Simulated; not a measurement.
# CuO2Mo, a composed functional: a self-consistent calculation at fixed positions

Program: an electronic-structure code (development build), plane waves with its own PAW datasets. The cell is a known structure type with other elements put in, at an estimated volume. It was generated, and needn't be a real material.

## Input

Lengths are in Å, energies in eV and positions fractional. Keys for the starting density, mixing and convergence are left out.

```yaml
crystal:
  lattice:
    - [3.05554939, 0.0, 0.0]
    - [-1.52777419, 2.646183, 0.0]
    - [0.0, -1.76411867, 5.85747925]
  atoms:
    - { symbol: Cu, position: [0.0, 0.0, 0.0], spin: 1.0 }
    - { symbol: O, position: [0.10792, 0.21584, 0.32376], spin: 0.0 }
    - { symbol: O, position: [0.89208, 0.78416, 0.67624], spin: 0.0 }
    - { symbol: Mo, position: [0.5, 0.0, 0.5], spin: -2.0 }
kpoints:
  mp_grid: { grid: [7, 7, 3], shift: [0, 0, 0] }
magnetization:
  spin_polarized: true
scf:
  occupations: { method: fermi_dirac }
hamiltonian:
  pseudopotentials: { kind: paw }
  xc:
    exchange: hjs_pbesol
    correlation: pbesol
    exx: { coeff: 0.268, omega: 0.292 }
basis:
  ecutwfc: 420
```

## Result

- Free energy: -12640.2794 eV per cell, -3160.0699 eV per atom (its zero depends on the PAW datasets)
- Energy extrapolated to zero smearing: -12640.2785 eV per cell
- Valence electrons: 45
- k-points at the start of the run: 44
- Spin: collinear
- Total spin moment of the cell: about -3.0 μB

Electrons near each atom are the smooth valence density's integral over a sphere (radii in Å: Cu 1.40, O 0.95, Mo 1.40). The spheres may overlap, only waves up to 11 Å⁻¹ are summed, and the values aren't ionic charges. The spin moments are the program's own, from other spheres that don't overlap.

| Atom | Electrons | Spin moment, μB |
|---|---|---|
| Cu 1 | 18.77 | -0.02 |
| O 2 | 5.86 | -0.10 |
| O 3 | 5.86 | -0.10 |
| Mo 4 | 13.19 | -1.61 |

Long-wave Fourier components of the smooth valence density, as its integral over the cell times exp(-iG·r), in electrons:

| h k l | d, Å | Re | Im |
|---|---|---|---|
| 0 0 1 | 5.857 | 0.86 | 0.00 |
| 0 0 2 | 2.929 | 16.7 | 0.00 |
| 0 1 -1 | 2.617 | 13.3 | 0.00 |
| 1 0 0 | 2.617 | 13.3 | 0.00 |
| 1 -1 0 | 2.617 | 13.3 | 0.00 |
| 0 1 0 | 2.534 | 21.4 | 0.00 |
| 1 0 -1 | 2.534 | 21.4 | 0.00 |
| 1 -1 1 | 2.534 | 21.4 | 0.00 |
| 0 1 -2 | 2.267 | 11.6 | 0.00 |
| 1 0 1 | 2.267 | 11.6 | 0.00 |
| 1 -1 -1 | 2.267 | 11.6 | 0.00 |
| 0 1 1 | 2.114 | 0.77 | 0.00 |
| 1 0 -2 | 2.114 | 0.77 | 0.00 |
| 1 -1 2 | 2.114 | 0.77 | 0.00 |

This state isn't known to be the ground state.
